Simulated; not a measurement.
# NbO6Ca2Tb, LDA: a self-consistent calculation at fixed positions

Program: an electronic-structure code (development build), plane waves with its own PAW datasets. The cell is a known structure type with other elements put in, then strained and with its atoms displaced. It was generated, and needn't be a real material.

## Input

Lengths are in Å, energies in eV and positions fractional. Keys for the starting density, mixing and convergence are left out.

```yaml
crystal:
  lattice:
    - [-0.101288, 5.761942, -0.029151]
    - [5.865864, -0.101288, -0.127651]
    - [2.97275, 2.850985, -4.228331]
  atoms:
    - { symbol: Nb, position: [0.463853, 0.505577, 0.012003] }
    - { symbol: O, position: [0.251702, 0.196435, 0.050984] }
    - { symbol: O, position: [0.224782, 0.723658, 0.945578] }
    - { symbol: O, position: [0.672977, 0.748982, 0.027661] }
    - { symbol: O, position: [0.791683, 0.291038, 0.996624] }
    - { symbol: Ca, position: [0.782471, 0.252229, 0.539833] }
    - { symbol: Ca, position: [0.272186, 0.766118, 0.454485] }
    - { symbol: O, position: [0.292376, 0.265814, 0.438949] }
    - { symbol: O, position: [0.766355, 0.750264, 0.51643] }
    - { symbol: Tb, position: [0.980753, 0.953968, 0.050932] }
kpoints:
  mp_grid: { grid: [4, 4, 4], shift: [0.0, 0.0, 0.0] }
magnetization:
  spin_polarized: false
scf:
  occupations: { method: cold, width: 0.0405 }
  lower_state_search: "off"
hamiltonian:
  pseudopotentials: { kind: paw }
  xc: lda
basis:
  ecutwfc: 420
```

## Result

- Free energy: -21059.8980 eV per cell, -2105.9898 eV per atom (its zero depends on the PAW datasets)
- Energy extrapolated to zero smearing: -21059.8933 eV per cell
- Valence electrons: 88
- k-points at the start of the run: 36
- Spin: not polarised

Electrons near each atom are the smooth valence density's integral over a sphere (radii in Å: Nb 1.40, O 0.95, Ca 1.40, Tb 1.40). The spheres may overlap, only waves up to 11 Å⁻¹ are summed, and the values aren't ionic charges.

| Atom | Electrons |
|---|---|
| Nb 1 | 12.39 |
| O 2 | 5.71 |
| O 3 | 5.71 |
| O 4 | 5.73 |
| O 5 | 5.55 |
| Ca 6 | 8.29 |
| Ca 7 | 8.34 |
| O 8 | 5.74 |
| O 9 | 5.73 |
| Tb 10 | 17.58 |

Long-wave Fourier components of the smooth valence density, as its integral over the cell times exp(-iG·r), in electrons:

| h k l | d, Å | Re | Im |
|---|---|---|---|
| 0 1 1 | 4.887 | 3.94 | -0.49 |
| 1 0 1 | 4.755 | -0.23 | -3.00 |
| 1 0 0 | 4.706 | 5.06 | -0.92 |
| 0 1 0 | 4.689 | 4.59 | 4.97 |
| 1 -1 0 | 4.181 | 18.3 | 0.77 |
| 0 0 1 | 4.147 | 19.3 | -7.51 |
| 1 1 1 | 4.037 | 18.4 | 3.13 |
| 1 -1 -1 | 2.979 | 19.4 | 9.16 |
| 1 1 2 | 2.949 | 16.3 | -2.08 |
| 0 2 1 | 2.929 | 21.0 | -0.20 |
| 1 -1 1 | 2.911 | 17.0 | -8.15 |
| 2 0 1 | 2.880 | 20.8 | -6.02 |
| 1 1 0 | 2.839 | 18.2 | 1.01 |
| 1 -2 -1 | 2.549 | 8.52 | -2.84 |

This state isn't known to be the ground state.
